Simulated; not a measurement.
# Ag2InLi, r2SCAN: a self-consistent calculation at fixed positions

Program: an electronic-structure code (development build), plane waves with its own PAW datasets. The cell is strained, with displaced atoms. It was generated, and needn't be a real material.

## Input

Lengths are in Å, energies in eV and positions fractional. Keys for the starting density, mixing and convergence are left out.

```yaml
crystal:
  lattice:
    - [0.010551, 3.297455, 3.300515]
    - [3.293472, 0.015507, 3.295559]
    - [3.288273, 3.2873, 0.020707]
  atoms:
    - { symbol: Ag, position: [0.215845, 0.2922, 0.255877] }
    - { symbol: Ag, position: [0.733549, 0.759404, 0.725236] }
    - { symbol: In, position: [0.951875, 0.015866, 0.031413] }
    - { symbol: Li, position: [0.429249, 0.462707, 0.590116] }
kpoints:
  mp_grid: { grid: [5, 5, 5], shift: [0.0, 0.0, 0.5] }
magnetization:
  spin_polarized: false
scf:
  occupations: { method: fermi_dirac }
  lower_state_search: "off"
hamiltonian:
  pseudopotentials: { kind: paw }
  xc: r2scan
basis:
  ecutwfc: 500
```

## Result

- Free energy: -21025.4571 eV per cell, -5256.3643 eV per atom (its zero depends on the PAW datasets)
- Energy extrapolated to zero smearing: -21025.4339 eV per cell
- Valence electrons: 54
- k-points at the start of the run: 63
- Spin: not polarised

Electrons near each atom are the smooth valence density's integral over a sphere (radii in Å: Ag 1.40, In 1.40, Li 1.40). The spheres may overlap, only waves up to 11 Å⁻¹ are summed, and the values aren't ionic charges.

| Atom | Electrons |
|---|---|
| Ag 1 | 18.12 |
| Ag 2 | 18.13 |
| In 3 | 11.58 |
| Li 4 | 2.81 |

Long-wave Fourier components of the smooth valence density, as the integral over the cell of the density times exp(-iG·r), in electrons:

| h k l | d, Å | Re | Im |
|---|---|---|---|
| 1 1 1 | 3.812 | 11.1 | 0.04 |
| 1 0 0 | 3.796 | 8.32 | 2.03 |
| 0 1 0 | 3.788 | 3.96 | -0.91 |
| 0 0 1 | 3.780 | 4.28 | -0.79 |
| 1 1 0 | 3.288 | -17.4 | 3.00 |
| 0 1 1 | 3.286 | -16.6 | -0.34 |
| 1 0 1 | 3.284 | -16.2 | -5.22 |
| 2 1 1 | 2.333 | 26.5 | 6.87 |
| 1 2 1 | 2.329 | 26.6 | -2.07 |
| 1 1 2 | 2.325 | 26.4 | 0.46 |
| 1 -1 0 | 2.321 | 25.6 | 8.83 |
| 1 0 -1 | 2.318 | 25.5 | 6.05 |
| 0 1 -1 | 2.315 | 26.3 | -2.70 |
| 2 2 1 | 1.989 | 0.42 | -0.24 |

This state isn't known to be the ground state.
